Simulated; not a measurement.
# F2S2Er2, PBE +U with spin-orbit coupling: a self-consistent calculation at fixed positions

Program: an electronic-structure code (development build), plane waves with its own PAW datasets. The cell matches entry 1532174 of the Crystallography Open Database, at 1.032 times its volume per atom.

## Input

Lengths are in Å, energies in eV and positions fractional. Keys for the starting density, mixing and convergence are left out.

```yaml
crystal:
  lattice:
    - [3.78584398, 0.0, 0.0]
    - [0.0, 3.78584398, 0.0]
    - [0.0, 0.0, 6.88568629]
  atoms:
    - { symbol: F, position: [0.75, 0.25, 0.0] }
    - { symbol: F, position: [0.25, 0.75, 0.0] }
    - { symbol: S, position: [0.25, 0.25, 0.6449] }
    - { symbol: S, position: [0.75, 0.75, 0.3551] }
    - { symbol: Er, position: [0.25, 0.25, 0.22864], spin: 3, spin_axis: [0.0, 0.0, 1.0] }
    - { symbol: Er, position: [0.75, 0.75, 0.77136], spin: 3, spin_axis: [0.0, 0.0, 1.0] }
kpoints:
  mp_grid: { grid: [5, 5, 3], shift: [0.5, 0.5, 0.5] }
magnetization:
  noncollinear: true
  spin_orbit: true
scf:
  occupations: { method: fermi_dirac }
hamiltonian:
  pseudopotentials: { kind: paw_fr }
  xc: pbe
  hubbard:
    projectors: all-electron-ortho-atomic
    sites: [{ species: Er, l: f, u_eff: 5.66 }]
basis:
  ecutwfc: 420
```

## Result

- Free energy: -27634.2668 eV per cell, -4605.7111 eV per atom (its zero depends on the PAW datasets)
- Energy extrapolated to zero smearing: -27634.2665 eV per cell
- Valence electrons: 70
- k-points at the start of the run: 75 (the crystal's symmetry wasn't imposed)
- Spin: spinor wavefunctions
- Total spin moment of the cell: about (0.0, 0.0, 4.7) μB

Electrons near each atom are the smooth valence density's integral over a sphere (radii in Å: F 0.96, S 1.32, Er 1.40). The spheres may overlap, only waves up to 11 Å⁻¹ are summed, and the values aren't ionic charges. The spin moments are the program's own, under a smooth weight round each atom that overlaps its neighbours', so an atom can show some of a neighbour's spin and they needn't add up to the total.

| Atom | Electrons | Spin moment (x, y, z), μB |
|---|---|---|
| F 1 | 6.72 | 0.00, 0.00, 0.03 |
| F 2 | 6.72 | 0.00, 0.00, 0.03 |
| S 3 | 5.44 | 0.00, 0.00, 0.00 |
| S 4 | 5.44 | 0.00, 0.00, 0.00 |
| Er 5 | 19.70 | 1.27, 0.00, 2.25 |
| Er 6 | 19.70 | -1.27, 0.00, 2.25 |

Eigenvalues of the Hubbard occupation matrices (spin and orbital together):

- Er 5 4f: 0.01 0.01 0.01 1.00 1.00 1.00 1.00 1.00 1.00 1.00 1.00 1.00 1.00 1.00
- Er 6 4f: 0.01 0.01 0.01 1.00 1.00 1.00 1.00 1.00 1.00 1.00 1.00 1.00 1.00 1.00

Long-wave Fourier components of the smooth valence density, as its integral over the cell times exp(-iG·r), in electrons:

| h k l | d, Å | Re | Im |
|---|---|---|---|
| 0 0 1 | 6.886 | 12.2 | 0.00 |
| 0 0 2 | 3.443 | -20.1 | 0.00 |
| 0 1 1 | 3.317 | -25.2 | 0.00 |
| 0 1 -1 | 3.317 | 25.2 | 0.00 |
| 1 0 1 | 3.317 | -25.2 | -0.01 |
| 1 0 -1 | 3.317 | 25.2 | 0.01 |
| 1 1 0 | 2.677 | -20.5 | -0.01 |
| 1 -1 0 | 2.677 | 20.5 | 0.01 |
| 0 1 2 | 2.547 | -10.4 | 0.00 |
| 0 1 -2 | 2.547 | 10.4 | 0.00 |
| 1 0 2 | 2.547 | -10.4 | 0.00 |
| 1 0 -2 | 2.547 | 10.4 | 0.00 |
| 1 1 1 | 2.495 | 8.64 | 0.00 |
| 1 1 -1 | 2.495 | 8.64 | 0.00 |

This state isn't known to be the ground state. An open f shell has many self-consistent states, and a run often ends in a higher one.
